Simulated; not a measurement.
# Nd4, a composed functional: a self-consistent calculation at fixed positions

Program: an electronic-structure code (development build), plane waves with its own PAW datasets. The cell is a known structure type with other elements put in, at an estimated volume. It was generated, and needn't be a real material.

## Input

Lengths are in Å, energies in eV and positions fractional. Keys for the starting density, mixing and convergence are left out.

```yaml
crystal:
  lattice:
    - [1.88842, 3.270837, 5.98996]
    - [-1.88842, 3.270837, 0.0]
    - [1.88842, 3.270837, -5.98996]
  atoms:
    - { symbol: Nd, position: [0.29165, 0.3334, 0.04165], spin: 3.0 }
    - { symbol: Nd, position: [0.79165, 0.3334, 0.54165], spin: 3.0 }
    - { symbol: Nd, position: [0.2083, 0.6667, 0.4583], spin: 3.0 }
    - { symbol: Nd, position: [0.7083, 0.6667, 0.9583], spin: 3.0 }
kpoints:
  mp_grid: { grid: [3, 6, 3], shift: [0.0, 0.0, 0.0] }
magnetization:
  spin_polarized: true
scf:
  occupations: { method: fermi_dirac }
hamiltonian:
  pseudopotentials: { kind: paw }
  xc: { exchange: r2scan, correlation: pbesol }
basis:
  ecutwfc: 500
```

## Result

- Free energy: -29423.1123 eV per cell, -7355.7781 eV per atom (its zero depends on the PAW datasets)
- Energy extrapolated to zero smearing: -29422.9875 eV per cell
- Valence electrons: 56
- k-points at the start of the run: 28 (the crystal's symmetry wasn't imposed)
- Spin: collinear
- Total spin moment of the cell: about 16.6 μB

Electrons near each atom are the smooth valence density's integral over a sphere (radii in Å: Nd 1.40). The spheres may overlap, only waves up to 11 Å⁻¹ are summed, and the values aren't ionic charges. The spin moments are the program's own, from other spheres that don't overlap.

| Atom | Electrons | Spin moment, μB |
|---|---|---|
| Nd 1 | 11.54 | 3.81 |
| Nd 2 | 11.54 | 3.81 |
| Nd 3 | 11.54 | 3.81 |
| Nd 4 | 11.54 | 3.81 |

Long-wave Fourier components of the smooth valence density, as its integral over the cell times exp(-iG·r), in electrons:

| h k l | d, Å | Re | Im |
|---|---|---|---|
| 1 0 -1 | 5.990 | 0.02 | 0.00 |
| 0 1 0 | 3.271 | -14.3 | 0.00 |
| 1 0 1 | 3.271 | -14.3 | 0.00 |
| 1 1 1 | 3.271 | -14.3 | 0.00 |
| 2 0 -2 | 2.995 | -25.9 | 0.00 |
| 0 0 2 | 2.871 | 21.4 | 0.01 |
| 1 -1 -1 | 2.871 | 21.4 | 0.01 |
| 2 0 0 | 2.871 | -21.4 | -0.01 |
| 1 1 -1 | 2.871 | -21.4 | 0.01 |
| 0 1 2 | 2.871 | -21.4 | 0.00 |
| 2 1 0 | 2.871 | 21.4 | 0.00 |
| 1 0 -3 | 2.209 | 8.39 | 0.00 |
| 2 1 -2 | 2.209 | 8.39 | 0.00 |
| 2 -1 -2 | 2.209 | 8.39 | 0.00 |

A later search on this cell and these settings reached a state 4.3 meV per atom lower, so the state above isn't the ground state. An open f shell has many self-consistent states, and a run often ends in a higher one.
